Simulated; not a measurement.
# Sn4Cu4La2, PBE: a self-consistent calculation at fixed positions

Program: an electronic-structure code (development build), plane waves with its own PAW datasets. The cell is strained, with displaced atoms. It was generated, and needn't be a real material.

## Input

Lengths are in Å, energies in eV and positions fractional. Keys for the starting density, mixing and convergence are left out.

```yaml
crystal:
  lattice:
    - [4.615921, -0.003828, -0.008388]
    - [-0.003828, 4.406132, 0.009305]
    - [-0.019748, 0.021906, 10.814823]
  atoms:
    - { symbol: Sn, position: [0.995279, 0.499032, 0.891931] }
    - { symbol: Sn, position: [0.517171, 0.976824, 0.117406] }
    - { symbol: Cu, position: [0.010448, 0.501988, 0.629585] }
    - { symbol: Cu, position: [0.504894, 4.0e-05, 0.361019] }
    - { symbol: La, position: [0.997712, 0.488188, 0.243316] }
    - { symbol: La, position: [0.521363, 0.010661, 0.758225] }
    - { symbol: Sn, position: [0.00352, 0.980178, 0.502225] }
    - { symbol: Sn, position: [0.524002, 0.479028, 0.497337] }
    - { symbol: Cu, position: [0.988157, 0.006073, 0.99815] }
    - { symbol: Cu, position: [0.497764, 0.481848, 0.999008] }
kpoints:
  mp_grid: { grid: [4, 4, 2], shift: [0.5, 0.0, 0.0] }
magnetization:
  spin_polarized: false
scf:
  occupations: { method: fermi_dirac }
  lower_state_search: "off"
hamiltonian:
  pseudopotentials: { kind: paw }
  xc: pbe
basis:
  ecutwfc: 420
```

## Result

- Free energy: -63101.9060 eV per cell, -6310.1906 eV per atom (its zero depends on the PAW datasets)
- Energy extrapolated to zero smearing: -63101.8393 eV per cell
- Valence electrons: 154
- k-points at the start of the run: 16
- Spin: not polarised

Electrons near each atom are the smooth valence density's integral over a sphere (radii in Å: Sn 1.40, Cu 1.40, La 1.40). The spheres may overlap, only waves up to 11 Å⁻¹ are summed, and the values aren't ionic charges.

| Atom | Electrons |
|---|---|
| Sn 1 | 12.48 |
| Sn 2 | 12.46 |
| Cu 3 | 18.58 |
| Cu 4 | 18.57 |
| La 5 | 8.11 |
| La 6 | 8.12 |
| Sn 7 | 12.35 |
| Sn 8 | 12.36 |
| Cu 9 | 18.68 |
| Cu 10 | 18.65 |

Long-wave Fourier components of the smooth valence density, as its integral over the cell times exp(-iG·r), in electrons:

| h k l | d, Å | Re | Im |
|---|---|---|---|
| 0 0 1 | 10.815 | 7.03 | -1.03 |
| 0 0 2 | 5.407 | 41.9 | 0.39 |
| 1 0 0 | 4.616 | 0.18 | 4.34 |
| 0 1 0 | 4.406 | -0.01 | -1.86 |
| 1 0 -1 | 4.251 | -1.49 | -24.8 |
| 1 0 1 | 4.240 | 0.51 | 27.2 |
| 0 1 1 | 4.086 | 1.22 | -26.7 |
| 0 1 -1 | 4.075 | -0.42 | 23.6 |
| 0 0 3 | 3.605 | 26.8 | 3.95 |
| 1 0 -2 | 3.517 | 3.82 | 15.4 |
| 1 0 2 | 3.504 | 1.98 | -12.4 |
| 0 1 2 | 3.423 | -1.09 | 11.7 |
| 0 1 -2 | 3.409 | -4.43 | -14.9 |
| 1 -1 0 | 3.190 | -8.85 | 0.27 |

This state isn't known to be the ground state.
